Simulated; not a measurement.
# Fe2YB2Ni2Si2Nb2, PBE: a self-consistent calculation at fixed positions

Program: an electronic-structure code (development build), plane waves with its own PAW datasets. The cell is a stack of two films. It was generated, and needn't be a real material.

## Input

Lengths are in Å, energies in eV and positions fractional. Keys for the starting density, mixing and convergence are left out.

```yaml
crystal:
  lattice:
    - [7.962246, -0.05749, 0.132981]
    - [0.850771, -3.441766, 0.068672]
    - [0.10076, -0.093966, 6.197071]
  atoms:
    - { symbol: Fe, position: [0.496083, 0.101872, 0.302529] }
    - { symbol: Fe, position: [0.317203, 0.735699, 0.105354] }
    - { symbol: "Y", position: [0.890893, 0.90628, 0.185953] }
    - { symbol: B, position: [0.184236, 0.323002, 0.231998] }
    - { symbol: B, position: [0.58305, 0.538017, 0.161845] }
    - { symbol: Ni, position: [0.168408, 0.846928, 0.855165] }
    - { symbol: Ni, position: [0.230688, 0.262816, 0.488315] }
    - { symbol: Si, position: [0.709282, 0.044872, 0.490185] }
    - { symbol: Si, position: [0.66556, 0.059233, 0.836839] }
    - { symbol: Nb, position: [0.504683, 0.639456, 0.659338] }
    - { symbol: Nb, position: [0.910362, 0.469527, 0.699496] }
kpoints:
  mp_grid: { grid: [3, 5, 3], shift: [0.0, 0.5, 0.5] }
magnetization:
  spin_polarized: false
scf:
  occupations: { method: fermi_dirac }
  lower_state_search: "off"
hamiltonian:
  pseudopotentials: { kind: paw }
  xc: pbe
basis:
  ecutwfc: 420
```

## Result

- Free energy: -35171.2410 eV per cell, -3197.3855 eV per atom (its zero depends on the PAW datasets)
- Energy extrapolated to zero smearing: -35171.0630 eV per cell
- Valence electrons: 119
- k-points at the start of the run: 23
- Spin: not polarised

Electrons near each atom are the smooth valence density's integral over a sphere (radii in Å: Fe 1.40, Y 1.40, B 1.15, Ni 1.38, Si 1.40, Nb 1.40). The spheres may overlap, only waves up to 11 Å⁻¹ are summed, and the values aren't ionic charges.

| Atom | Electrons |
|---|---|
| Fe 1 | 16.40 |
| Fe 2 | 16.29 |
| Y 3 | 9.10 |
| B 4 | 3.25 |
| B 5 | 2.68 |
| Ni 6 | 17.86 |
| Ni 7 | 17.99 |
| Si 8 | 4.47 |
| Si 9 | 3.92 |
| Nb 10 | 11.45 |
| Nb 11 | 11.18 |

Long-wave Fourier components of the smooth valence density, as its integral over the cell times exp(-iG·r), in electrons:

| h k l | d, Å | Re | Im |
|---|---|---|---|
| 1 0 0 | 7.714 | -8.95 | -28.5 |
| 0 0 1 | 6.192 | -5.34 | -1.77 |
| 1 0 1 | 4.888 | 5.37 | 12.9 |
| 1 0 -1 | 4.772 | 8.76 | -19.8 |
| 2 0 0 | 3.857 | -7.52 | 1.95 |
| 1 1 0 | 3.471 | 1.70 | -2.30 |
| 0 1 0 | 3.434 | 9.03 | 8.15 |
| 2 0 1 | 3.310 | 8.97 | -0.59 |
| 2 0 -1 | 3.239 | -17.5 | 5.76 |
| 0 0 2 | 3.096 | -9.80 | -3.36 |
| 1 1 1 | 3.084 | 51.4 | 11.8 |
| 0 1 1 | 3.043 | -3.50 | 17.2 |
| 1 1 -1 | 2.975 | 16.6 | -11.8 |
| 0 1 -1 | 2.965 | 17.0 | 43.4 |

This state isn't known to be the ground state.
